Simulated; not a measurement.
# TaAl3, PBE: a self-consistent calculation at fixed positions

Program: an electronic-structure code (development build), plane waves with its own PAW datasets. The cell is strained, with displaced atoms. It was generated, and needn't be a real material.

## Input

Lengths are in Å, energies in eV and positions fractional. Keys for the starting density, mixing and convergence are left out.

```yaml
crystal:
  lattice:
    - [0.011617, 3.945037, -0.016188]
    - [3.957809, 0.011617, -0.001386]
    - [1.986253, 1.996323, -4.390502]
  atoms:
    - { symbol: Ta, position: [0.490068, 0.506249, 0.006734] }
    - { symbol: Al, position: [0.988467, 0.004071, 0.996624] }
    - { symbol: Al, position: [0.759767, 0.227442, 0.505639] }
    - { symbol: Al, position: [0.248875, 0.75474, 0.491155] }
kpoints:
  mp_grid: { grid: [5, 5, 4], shift: [0.5, 0.0, 0.5] }
magnetization:
  spin_polarized: false
scf:
  occupations: { method: fermi_dirac, width: 0.017 }
  lower_state_search: "off"
hamiltonian:
  pseudopotentials: { kind: paw }
  xc: pbe
basis:
  ecutwfc: 420
```

## Result

- Free energy: -11545.8289 eV per cell, -2886.4572 eV per atom (its zero depends on the PAW datasets)
- Energy extrapolated to zero smearing: -11545.8288 eV per cell
- Valence electrons: 22
- k-points at the start of the run: 50
- Spin: not polarised

Electrons near each atom are the smooth valence density's integral over a sphere (radii in Å: Ta 1.40, Al 1.40). The spheres may overlap, only waves up to 11 Å⁻¹ are summed, and the values aren't ionic charges.

| Atom | Electrons |
|---|---|
| Ta 1 | 11.17 |
| Al 2 | 2.23 |
| Al 3 | 2.19 |
| Al 4 | 2.19 |

Long-wave Fourier components of the smooth valence density, as its integral over the cell times exp(-iG·r), in electrons:

| h k l | d, Å | Re | Im |
|---|---|---|---|
| 0 0 1 | 4.382 | 7.78 | -0.40 |
| 1 0 1 | 3.608 | -7.21 | -0.06 |
| 0 1 1 | 3.608 | -7.10 | 0.66 |
| 0 1 0 | 3.606 | -6.85 | 0.31 |
| 1 0 0 | 3.586 | -6.92 | -0.43 |
| 1 1 1 | 2.802 | 5.65 | -0.12 |
| 1 -1 0 | 2.786 | 5.58 | 0.72 |
| 1 1 2 | 2.368 | 4.77 | -0.27 |
| 1 0 2 | 2.357 | -4.44 | 0.12 |
| 1 -1 1 | 2.357 | 4.70 | 0.27 |
| 1 1 0 | 2.354 | 4.67 | 0.11 |
| 0 1 2 | 2.351 | -4.40 | 0.56 |
| 0 1 -1 | 2.349 | -4.47 | -0.03 |
| 1 -1 -1 | 2.345 | 4.58 | 0.64 |

This state isn't known to be the ground state.
